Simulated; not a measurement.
# TiCo2Ga, a composed functional: a self-consistent calculation at fixed positions

Program: an electronic-structure code (development build), plane waves with its own PAW datasets. The cell is a known structure type with other elements put in, then strained and with its atoms displaced. It was generated, and needn't be a real material.

## Input

Lengths are in Å, energies in eV and positions fractional. Keys for the starting density, mixing and convergence are left out.

```yaml
crystal:
  lattice:
    - [-0.028108, 2.802191, 2.90094]
    - [2.745132, 0.023858, 2.848974]
    - [2.821016, 2.826108, -0.052026]
  atoms:
    - { symbol: Ti, position: [0.473726, 0.489567, 0.524335] }
    - { symbol: Co, position: [0.761428, 0.792656, 0.727445] }
    - { symbol: Ga, position: [0.933575, 0.098684, 0.93036] }
    - { symbol: Co, position: [0.165211, 0.26911, 0.355845] }
kpoints:
  mp_grid: { grid: [6, 6, 5], shift: [0.0, 0.5, 0.5] }
magnetization:
  spin_polarized: false
scf:
  occupations: { method: methfessel_paxton, width: 0.0691 }
  lower_state_search: "off"
hamiltonian:
  pseudopotentials: { kind: paw }
  xc: { exchange: r2scan, correlation: pbe }
basis:
  ecutwfc: 500
```

## Result

- Free energy: -16554.5545 eV per cell, -4138.6386 eV per atom (its zero depends on the PAW datasets)
- Energy extrapolated to zero smearing: -16554.5543 eV per cell
- Valence electrons: 59
- k-points at the start of the run: 90
- Spin: not polarised

Electrons near each atom are the smooth valence density's integral over a sphere (radii in Å: Ti 1.40, Co 1.39, Ga 1.40). The spheres may overlap, only waves up to 11 Å⁻¹ are summed, and the values aren't ionic charges.

| Atom | Electrons |
|---|---|
| Ti 1 | 11.63 |
| Co 2 | 17.41 |
| Ga 3 | 13.35 |
| Co 4 | 17.65 |

Long-wave Fourier components of the smooth valence density, as the integral over the cell of the density times exp(-iG·r), in electrons:

| h k l | d, Å | Re | Im |
|---|---|---|---|
| 0 0 1 | 3.329 | -9.30 | 8.05 |
| 1 0 0 | 3.290 | 8.76 | 4.42 |
| 1 1 1 | 3.249 | 2.20 | 1.46 |
| 0 1 0 | 3.212 | 1.92 | -6.42 |
| 1 1 0 | 2.900 | -7.44 | -1.03 |
| 1 0 1 | 2.802 | -11.7 | 7.52 |
| 0 1 1 | 2.795 | -5.21 | 8.03 |
| 1 0 -1 | 2.050 | 24.8 | 8.43 |
| 2 1 1 | 2.015 | 28.7 | 5.47 |
| 0 1 -1 | 2.014 | 25.2 | -3.81 |
| 1 1 2 | 1.996 | 25.5 | -4.22 |
| 1 2 1 | 1.977 | 28.3 | -9.61 |
| 1 -1 0 | 1.962 | 24.7 | 13.9 |
| 1 1 -1 | 1.758 | 12.6 | -1.72 |

This state isn't known to be the ground state. Spin polarisation was switched off, and a magnetic state may lie much lower.
